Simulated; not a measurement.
# BaTiO3, a composed functional: a self-consistent calculation at fixed positions

Program: an electronic-structure code (development build), plane waves with its own PAW datasets. The cell matches entry 1559963 of the Crystallography Open Database, at 1.040 times its volume per atom.

## Input

Lengths are in Å, energies in eV and positions fractional. Keys for the starting density, mixing and convergence are left out.

```yaml
crystal:
  lattice:
    - [4.08781083, 0.0, 0.0]
    - [0.0, 4.08781083, 0.0]
    - [0.0, 0.0, 4.08781083]
  atoms:
    - { symbol: Ba, position: [0.0, 0.0, 0.0] }
    - { symbol: Ti, position: [0.5, 0.5, 0.5] }
    - { symbol: O, position: [0.5, 0.5, 0.0] }
    - { symbol: O, position: [0.0, 0.5, 0.5] }
    - { symbol: O, position: [0.5, 0.0, 0.5] }
kpoints:
  mp_grid: { grid: [5, 5, 5], shift: [0.0, 0.0, 0.0] }
magnetization:
  spin_polarized: false
scf:
  occupations: { method: fermi_dirac }
  lower_state_search: "off"
hamiltonian:
  pseudopotentials: { kind: paw }
  xc:
    exchange: { pbe: { weight: 1.0, kappa: 0.877, mu: 0.1804 } }
    correlation: pbe
basis:
  ecutwfc: 420
```

## Result

- Free energy: -10101.8459 eV per cell, -2020.3692 eV per atom (its zero depends on the PAW datasets)
- Energy extrapolated to zero smearing: -10101.8459 eV per cell
- Valence electrons: 40
- k-points at the start of the run: 10
- Spin: not polarised

Electrons near each atom are the smooth valence density's integral over a sphere (radii in Å: Ba 1.40, Ti 1.40, O 0.95). The spheres may overlap, only waves up to 11 Å⁻¹ are summed, and the values aren't ionic charges.

| Atom | Electrons |
|---|---|
| Ba 1 | 7.40 |
| Ti 2 | 11.38 |
| O 3 | 5.65 |
| O 4 | 5.65 |
| O 5 | 5.65 |

Long-wave Fourier components of the smooth valence density, as its integral over the cell times exp(-iG·r), in electrons:

| h k l | d, Å | Re | Im |
|---|---|---|---|
| 0 0 1 | 4.088 | -8.53 | 0.00 |
| 0 1 0 | 4.088 | -8.53 | 0.00 |
| 1 0 0 | 4.088 | -8.53 | 0.00 |
| 0 1 1 | 2.890 | 5.71 | 0.00 |
| 0 1 -1 | 2.890 | 5.71 | 0.00 |
| 1 0 1 | 2.890 | 5.71 | 0.00 |
| 1 0 -1 | 2.890 | 5.71 | 0.00 |
| 1 1 0 | 2.890 | 5.71 | 0.00 |
| 1 -1 0 | 2.890 | 5.71 | 0.00 |
| 1 1 1 | 2.360 | 7.24 | 0.00 |
| 1 1 -1 | 2.360 | 7.24 | 0.00 |
| 1 -1 1 | 2.360 | 7.24 | 0.00 |
| 1 -1 -1 | 2.360 | 7.24 | 0.00 |
| 0 0 2 | 2.044 | 15.3 | 0.00 |

This state isn't known to be the ground state.
